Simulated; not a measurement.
# Cl, r2SCAN: a self-consistent calculation at fixed positions

Program: an electronic-structure code (development build), plane waves with its own PAW datasets. The system is an isolated atom, molecule or cluster in a periodic box.

## Input

Lengths are in Å, energies in eV and positions fractional. Keys for the starting density, mixing and convergence are left out.

```yaml
crystal:
  lattice:
    - [10.116027, 0.0, 0.0]
    - [0.0, 10.315694, 0.0]
    - [0.0, 0.0, 10.529308]
  atoms:
    - { symbol: Cl, position: [0.5, 0.5, 0.5], spin: 1.0 }
kpoints:
  mp_grid: { grid: [1, 1, 1], shift: [0.0, 0.0, 0.0] }
magnetization:
  spin_polarized: true
scf:
  occupations: { method: fermi_dirac }
hamiltonian:
  pseudopotentials: { kind: paw }
  xc: r2scan
basis:
  ecutwfc: 500
```

## Result

- Free energy: -1082.2206 eV per cell, -1082.2206 eV per atom (its zero depends on the PAW datasets)
- Energy extrapolated to zero smearing: -1082.2187 eV per cell
- Valence electrons: 7
- k-points at the start of the run: 1 (the crystal's symmetry wasn't imposed)
- Spin: collinear
- Total spin moment of the cell: about 1.0 μB

Electrons near each atom are the smooth valence density's integral over a sphere (radii in Å: Cl 1.28). The spheres may overlap, only waves up to 11 Å⁻¹ are summed, and the values aren't ionic charges. The spin moments are the program's own, from other spheres that don't overlap.

| Atom | Electrons | Spin moment, μB |
|---|---|---|
| Cl 1 | 5.83 | 1.00 |

Long-wave Fourier components of the smooth valence density, as its integral over the cell times exp(-iG·r), in electrons:

| h k l | d, Å | Re | Im |
|---|---|---|---|
| 0 0 1 | 10.529 | -6.58 | 0.00 |
| 0 1 0 | 10.316 | -6.56 | 0.00 |
| 1 0 0 | 10.116 | -6.57 | 0.00 |
| 0 1 1 | 7.369 | 6.20 | 0.00 |
| 0 1 -1 | 7.369 | 6.14 | 0.00 |
| 1 0 1 | 7.295 | 6.23 | 0.00 |
| 1 0 -1 | 7.295 | 6.13 | 0.00 |
| 1 1 0 | 7.223 | 6.21 | 0.00 |
| 1 -1 0 | 7.223 | 6.11 | 0.00 |
| 1 1 1 | 5.956 | -5.92 | 0.00 |
| 1 1 -1 | 5.956 | -5.76 | 0.00 |
| 1 -1 1 | 5.956 | -5.76 | 0.00 |
| 1 -1 -1 | 5.956 | -5.73 | 0.00 |
| 0 0 2 | 5.265 | 5.48 | 0.00 |

This state isn't known to be the ground state.
